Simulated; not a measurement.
# PdHgCl6Cs2, PBE +U: a self-consistent calculation at fixed positions

Program: an electronic-structure code (development build), plane waves with its own PAW datasets. The cell is strained, with displaced atoms. It was generated, and needn't be a real material.

## Input

Lengths are in Å, energies in eV and positions fractional. Keys for the starting density, mixing and convergence are left out.

```yaml
crystal:
  lattice:
    - [0.092037, 7.593048, 0.048275]
    - [7.406948, 0.092037, -0.001528]
    - [3.75061, 3.807227, -5.574826]
  atoms:
    - { symbol: Pd, position: [0.977081, 0.037989, 0.993357] }
    - { symbol: Hg, position: [0.548712, 0.500972, 0.995355] }
    - { symbol: Cl, position: [0.282227, 0.246744, 0.446672] }
    - { symbol: Cl, position: [0.723374, 0.698605, 0.549081] }
    - { symbol: Cs, position: [0.745991, 0.24399, 0.502847] }
    - { symbol: Cs, position: [0.207973, 0.767433, 0.478178] }
    - { symbol: Cl, position: [0.230659, 0.24564, 0.006616] }
    - { symbol: Cl, position: [0.231004, 0.783043, 0.971545] }
    - { symbol: Cl, position: [0.783857, 0.803661, 0.992805] }
    - { symbol: Cl, position: [0.784437, 0.251371, 0.007297] }
kpoints:
  mp_grid: { grid: [3, 3, 3], shift: [0.5, 0.5, 0.5] }
magnetization:
  spin_polarized: true
scf:
  occupations: { method: fermi_dirac, width: 0.0107 }
hamiltonian:
  pseudopotentials: { kind: paw }
  xc: pbe
  hubbard:
    projectors: all-electron-ortho-atomic
    sites: [{ species: Pd, l: d, u: 3.73, j: 0.88 }]
    double_counting: amf
total_charge: -1
basis:
  ecutwfc: 420
```

## Result

- Free energy: -38610.9591 eV per cell, -3861.0959 eV per atom (its zero depends on the PAW datasets)
- Energy extrapolated to zero smearing: -38610.9591 eV per cell
- Valence electrons: 99
- k-points at the start of the run: 14
- Spin: collinear
- Total spin moment of the cell: about 1.0 μB

Electrons near each atom are the smooth valence density's integral over a sphere (radii in Å: Pd 1.40, Hg 1.40, Cl 1.28, Cs 1.40). The spheres may overlap, only waves up to 11 Å⁻¹ are summed, and the values aren't ionic charges. The spin moments are the program's own, from other spheres that don't overlap.

| Atom | Electrons | Spin moment, μB |
|---|---|---|
| Pd 1 | 17.36 | 0.55 |
| Hg 2 | 18.49 | 0.04 |
| Cl 3 | 6.19 | 0.05 |
| Cl 4 | 6.20 | 0.05 |
| Cs 5 | 6.69 | 0.00 |
| Cs 6 | 6.70 | 0.00 |
| Cl 7 | 6.22 | 0.04 |
| Cl 8 | 6.19 | 0.03 |
| Cl 9 | 6.29 | 0.03 |
| Cl 10 | 6.46 | 0.02 |

Eigenvalues of the Hubbard occupation matrices (spin up; spin down):

- Pd 1 4d: 0.91 0.96 0.99 0.99 0.99; 0.35 0.92 0.99 0.99 0.99

Long-wave Fourier components of the smooth valence density, as its integral over the cell times exp(-iG·r), in electrons:

| h k l | d, Å | Re | Im |
|---|---|---|---|
| 1 0 0 | 6.320 | 2.50 | 7.55 |
| 1 0 1 | 6.246 | -0.50 | 7.11 |
| 0 1 1 | 6.178 | -2.34 | -4.13 |
| 0 1 0 | 6.175 | 0.55 | -4.45 |
| 0 0 1 | 5.598 | 32.6 | 1.06 |
| 1 1 1 | 5.367 | 31.6 | -4.50 |
| 1 -1 0 | 5.237 | 30.2 | -2.89 |
| 1 1 0 | 3.891 | 28.4 | -5.93 |
| 1 1 2 | 3.858 | 27.6 | -1.92 |
| 1 -1 -1 | 3.842 | 26.9 | 3.72 |
| 1 -1 1 | 3.807 | 26.5 | 5.16 |
| 2 0 1 | 3.795 | 24.7 | -0.01 |
| 0 2 1 | 3.703 | 26.3 | 1.60 |
| 1 0 -1 | 3.366 | 5.49 | 5.47 |

This state isn't known to be the ground state.
